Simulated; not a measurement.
# RhH, HSE06: a self-consistent calculation at fixed positions

Program: an electronic-structure code (development build), plane waves with its own PAW datasets. The cell is a known structure type with other elements put in, then strained and with its atoms displaced. It was generated, and needn't be a real material.

## Input

Lengths are in Å, energies in eV and positions fractional. Keys for the starting density, mixing and convergence are left out.

```yaml
crystal:
  lattice:
    - [2.719902, 0.016551, 0.006352]
    - [0.016551, 2.667891, 0.000786]
    - [0.006352, 0.000786, 2.687214]
  atoms:
    - { symbol: Rh, position: [0.486611, 0.530935, 0.422526], spin: 1.0 }
    - { symbol: H, position: [0.025328, 0.958424, 0.998815] }
kpoints:
  mp_grid: { grid: [7, 7, 7], shift: [0, 0, 0] }
magnetization:
  spin_polarized: true
scf:
  occupations: { method: fermi_dirac }
hamiltonian:
  pseudopotentials: { kind: paw }
  xc: hse06
basis:
  ecutwfc: 420
```

## Result

- Free energy: -6419.4790 eV per cell, -3209.7395 eV per atom (its zero depends on the PAW datasets)
- Energy extrapolated to zero smearing: -6419.4675 eV per cell
- Valence electrons: 18
- k-points at the start of the run: 172
- Spin: collinear
- Total spin moment of the cell: about 0.7 μB

Electrons near each atom are the smooth valence density's integral over a sphere (radii in Å: Rh 1.40, H 0.66). The spheres may overlap, only waves up to 11 Å⁻¹ are summed, and the values aren't ionic charges. The spin moments are the program's own, from other spheres that don't overlap.

| Atom | Electrons | Spin moment, μB |
|---|---|---|
| Rh 1 | 16.21 | 0.54 |
| H 2 | 0.51 | -0.03 |

Long-wave Fourier components of the smooth valence density, as its integral over the cell times exp(-iG·r), in electrons:

| h k l | d, Å | Re | Im |
|---|---|---|---|
| 1 0 0 | 2.720 | -9.23 | -0.93 |
| 0 0 1 | 2.687 | -8.01 | -4.55 |
| 0 1 0 | 2.668 | -8.91 | 2.02 |
| 1 1 0 | 1.916 | 6.46 | -0.65 |
| 1 0 1 | 1.916 | 5.60 | 3.34 |
| 1 0 -1 | 1.907 | 5.95 | -2.45 |
| 0 1 1 | 1.894 | 6.10 | 1.83 |
| 1 -1 0 | 1.893 | 6.20 | 1.56 |
| 0 1 -1 | 1.893 | 5.07 | -3.79 |
| 1 1 1 | 1.563 | -3.70 | -1.53 |
| 1 1 -1 | 1.558 | -3.24 | 2.37 |
| 1 -1 1 | 1.550 | -2.84 | -2.96 |
| 1 -1 -1 | 1.545 | -3.83 | 0.76 |
| 2 0 0 | 1.360 | 2.98 | 0.43 |

This state isn't known to be the ground state.
